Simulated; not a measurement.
# Ag2Cd2I2Se4, PBE: a self-consistent calculation at fixed positions

Program: an electronic-structure code (development build), plane waves with its own PAW datasets. The cell is a known structure type with other elements put in, then strained and with its atoms displaced. It was generated, and needn't be a real material.

## Input

Lengths are in Å, energies in eV and positions fractional. Keys for the starting density, mixing and convergence are left out.

```yaml
crystal:
  lattice:
    - [-0.026045, 4.05241, 0.080443]
    - [6.734174, -2.068637, -0.076251]
    - [0.207833, -0.19655, -10.270554]
  atoms:
    - { symbol: Ag, position: [0.278454, 0.538162, 0.343749] }
    - { symbol: Ag, position: [0.718024, 0.472439, 0.701912] }
    - { symbol: Cd, position: [0.108078, 0.074762, 0.481618] }
    - { symbol: Cd, position: [0.036274, 0.011468, 0.024225] }
    - { symbol: I, position: [0.350885, 0.723293, 0.890721] }
    - { symbol: I, position: [0.672906, 0.26302, 0.08478] }
    - { symbol: Se, position: [0.032787, 0.896931, 0.276183] }
    - { symbol: Se, position: [0.082406, 0.146504, 0.74912] }
    - { symbol: Se, position: [0.329343, 0.712863, 0.551497] }
    - { symbol: Se, position: [0.608337, 0.294558, 0.420476] }
kpoints:
  mp_grid: { grid: [5, 3, 2], shift: [0.5, 0.0, 0.5] }
magnetization:
  spin_polarized: false
scf:
  occupations: { method: fermi_dirac }
  lower_state_search: "off"
hamiltonian:
  pseudopotentials: { kind: paw }
  xc: pbe
basis:
  ecutwfc: 420
```

## Result

- Free energy: -68590.2248 eV per cell, -6859.0225 eV per atom (its zero depends on the PAW datasets)
- Energy extrapolated to zero smearing: -68590.0401 eV per cell
- Valence electrons: 176
- k-points at the start of the run: 15
- Spin: not polarised

Electrons near each atom are the smooth valence density's integral over a sphere (radii in Å: Ag 1.40, Cd 1.40, I 1.40, Se 1.40). The spheres may overlap, only waves up to 11 Å⁻¹ are summed, and the values aren't ionic charges.

| Atom | Electrons |
|---|---|
| Ag 1 | 17.96 |
| Ag 2 | 17.76 |
| Cd 3 | 18.94 |
| Cd 4 | 18.70 |
| I 5 | 15.02 |
| I 6 | 15.13 |
| Se 7 | 14.89 |
| Se 8 | 14.73 |
| Se 9 | 14.79 |
| Se 10 | 15.14 |

Long-wave Fourier components of the smooth valence density, as its integral over the cell times exp(-iG·r), in electrons:

| h k l | d, Å | Re | Im |
|---|---|---|---|
| 0 0 1 | 10.263 | -20.0 | -3.06 |
| 0 1 0 | 6.719 | 9.86 | -11.2 |
| 0 1 1 | 5.688 | 14.9 | -7.93 |
| 0 1 -1 | 5.558 | 19.8 | 10.8 |
| 0 0 2 | 5.132 | 14.4 | 13.7 |
| 0 1 2 | 4.129 | 12.4 | -10.5 |
| 0 1 -2 | 4.029 | 34.8 | 0.93 |
| 1 -1 0 | 3.890 | 16.7 | -11.2 |
| 1 0 0 | 3.865 | 15.9 | -24.0 |
| 1 -1 -1 | 3.693 | 2.48 | 2.18 |
| 1 0 -1 | 3.653 | 11.4 | 19.4 |
| 1 -1 1 | 3.585 | -8.61 | 1.58 |
| 1 0 1 | 3.582 | 2.16 | 10.7 |
| 0 0 3 | 3.421 | 16.4 | -27.2 |

This state isn't known to be the ground state.
